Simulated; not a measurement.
# Pb2Ni3Se2, a composed functional: a self-consistent calculation at fixed positions

Program: an electronic-structure code (development build), plane waves with its own PAW datasets. The cell is a known structure type with other elements put in, then strained and with its atoms displaced. It was generated, and needn't be a real material.

## Input

Lengths are in Å, energies in eV and positions fractional. Keys for the starting density, mixing and convergence are left out.

```yaml
crystal:
  lattice:
    - [2.789128, -1.631701, -4.688545]
    - [-0.054538, 3.175608, -4.690899]
    - [2.911786, 1.639543, 4.760885]
  atoms:
    - { symbol: Pb, position: [0.038938, 0.972975, 0.978172] }
    - { symbol: Pb, position: [0.515609, 0.485856, 0.484142] }
    - { symbol: Ni, position: [0.51778, 0.994179, 0.501223] }
    - { symbol: Ni, position: [0.98872, 0.513712, 0.489531] }
    - { symbol: Ni, position: [0.982483, 0.945951, 0.459391] }
    - { symbol: Se, position: [0.234801, 0.283142, 0.819867] }
    - { symbol: Se, position: [0.712198, 0.720946, 0.105889] }
kpoints:
  mp_grid: { grid: [2, 2, 2], shift: [0, 0, 0] }
magnetization:
  spin_polarized: false
scf:
  occupations: { method: fermi_dirac }
hamiltonian:
  pseudopotentials: { kind: paw }
  xc:
    exchange: hjs_pbesol
    correlation: pbesol
    exx: { coeff: 0.315, omega: 0.237 }
basis:
  ecutwfc: 420
```

## Result

The hybrid ran on the mesh above. Its free energy and density were then corrected to a 4×4×4 mesh, by adding the change that a PBEsol run showed between the two meshes.

- Free energy: -51947.6588 eV per cell, -7421.0941 eV per atom (its zero depends on the PAW datasets)
- Valence electrons: 114
- k-points at the start of the run: 8
- Spin: not polarised

Electrons near each atom are the smooth valence density's integral over a sphere (radii in Å: Pb 1.40, Ni 1.38, Se 1.40). The spheres may overlap, only waves up to 11 Å⁻¹ are summed, and the values aren't ionic charges.

| Atom | Electrons |
|---|---|
| Pb 1 | 11.93 |
| Pb 2 | 11.96 |
| Ni 3 | 17.66 |
| Ni 4 | 17.79 |
| Ni 5 | 18.13 |
| Se 6 | 15.16 |
| Se 7 | 15.35 |

Long-wave Fourier components of the smooth valence density, as its integral over the cell times exp(-iG·r), in electrons:

| h k l | d, Å | Re | Im |
|---|---|---|---|
| 1 1 -1 | 4.712 | 5.44 | -5.67 |
| 0 0 1 | 4.679 | -31.1 | -0.69 |
| 1 0 0 | 4.607 | 13.7 | 2.85 |
| 0 1 0 | 4.535 | 9.70 | 8.09 |
| 0 1 -1 | 4.054 | -18.2 | 1.40 |
| 1 0 -1 | 4.003 | -17.9 | -3.46 |
| 1 1 0 | 3.979 | -21.9 | 3.55 |
| 1 1 -2 | 2.908 | 10.1 | -5.12 |
| 1 0 1 | 2.850 | 15.8 | -2.89 |
| 2 1 -1 | 2.846 | 20.4 | -4.63 |
| 1 2 -1 | 2.830 | 23.0 | -7.34 |
| 0 1 1 | 2.798 | 15.5 | -1.81 |
| 1 -1 0 | 2.792 | 20.1 | -3.53 |
| 0 1 -2 | 2.466 | -3.06 | 9.13 |

This state isn't known to be the ground state.
